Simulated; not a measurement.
# Ba4Sb4Zn2, PBE: a self-consistent calculation at fixed positions

Program: an electronic-structure code (development build), plane waves with its own PAW datasets. The cell matches entry 4315626 of the Crystallography Open Database, at 1.034 times its volume per atom.

## Input

Lengths are in Å, energies in eV and positions fractional. Keys for the starting density, mixing and convergence are left out.

```yaml
crystal:
  lattice:
    - [0.0, 0.0, 7.036547]
    - [7.144526, -3.635655, 3.518274]
    - [7.144526, 3.635655, -3.518274]
  atoms:
    - { symbol: Ba, position: [0.29777, 0.06494, 0.66048] }
    - { symbol: Ba, position: [0.70223, 0.93506, 0.33952] }
    - { symbol: Ba, position: [0.20223, 0.66048, 0.06494] }
    - { symbol: Ba, position: [0.79777, 0.33952, 0.93506] }
    - { symbol: Sb, position: [0.29336, 0.81765, 0.40437] }
    - { symbol: Sb, position: [0.70664, 0.18235, 0.59563] }
    - { symbol: Sb, position: [0.20664, 0.40437, 0.81765] }
    - { symbol: Sb, position: [0.79336, 0.59563, 0.18235] }
    - { symbol: Zn, position: [0.25, 0.5, 0.5] }
    - { symbol: Zn, position: [0.75, 0.5, 0.5] }
kpoints:
  mp_grid: { grid: [4, 3, 3], shift: [0.0, 0.0, 0.0] }
magnetization:
  spin_polarized: false
scf:
  occupations: { method: fermi_dirac, width: 0.0379 }
  lower_state_search: "off"
hamiltonian:
  pseudopotentials: { kind: paw }
  xc: pbe
basis:
  ecutwfc: 420
```

## Result

- Free energy: -56383.1355 eV per cell, -5638.3135 eV per atom (its zero depends on the PAW datasets)
- Energy extrapolated to zero smearing: -56383.1354 eV per cell
- Valence electrons: 124
- k-points at the start of the run: 14
- Spin: not polarised

Electrons near each atom are the smooth valence density's integral over a sphere (radii in Å: Ba 1.40, Sb 1.40, Zn 1.40). The spheres may overlap, only waves up to 11 Å⁻¹ are summed, and the values aren't ionic charges.

| Atom | Electrons |
|---|---|
| Ba 1 | 7.34 |
| Ba 2 | 7.34 |
| Ba 3 | 7.34 |
| Ba 4 | 7.34 |
| Sb 5 | 13.15 |
| Sb 6 | 13.15 |
| Sb 7 | 13.15 |
| Sb 8 | 13.15 |
| Zn 9 | 11.17 |
| Zn 10 | 11.17 |

Long-wave Fourier components of the smooth valence density, as its integral over the cell times exp(-iG·r), in electrons:

| h k l | d, Å | Re | Im |
|---|---|---|---|
| 0 1 1 | 7.144 | 26.9 | 0.00 |
| 0 0 1 | 6.481 | -27.0 | 0.00 |
| 0 1 0 | 6.481 | -27.0 | 0.00 |
| 1 0 -2 | 4.127 | -22.2 | 0.00 |
| 1 2 0 | 4.127 | 22.2 | 0.00 |
| 1 -1 -1 | 4.127 | 22.2 | 0.00 |
| 1 1 1 | 4.127 | -22.2 | 0.00 |
| 0 1 2 | 3.984 | -18.2 | 0.00 |
| 0 2 1 | 3.984 | -18.2 | 0.00 |
| 0 1 -1 | 3.636 | -32.1 | 0.00 |
| 0 2 2 | 3.572 | -37.0 | 0.00 |
| 2 1 -1 | 3.518 | 39.9 | 0.00 |
| 0 0 2 | 3.240 | 13.7 | 0.00 |
| 0 2 0 | 3.240 | 13.7 | 0.00 |

This state isn't known to be the ground state.
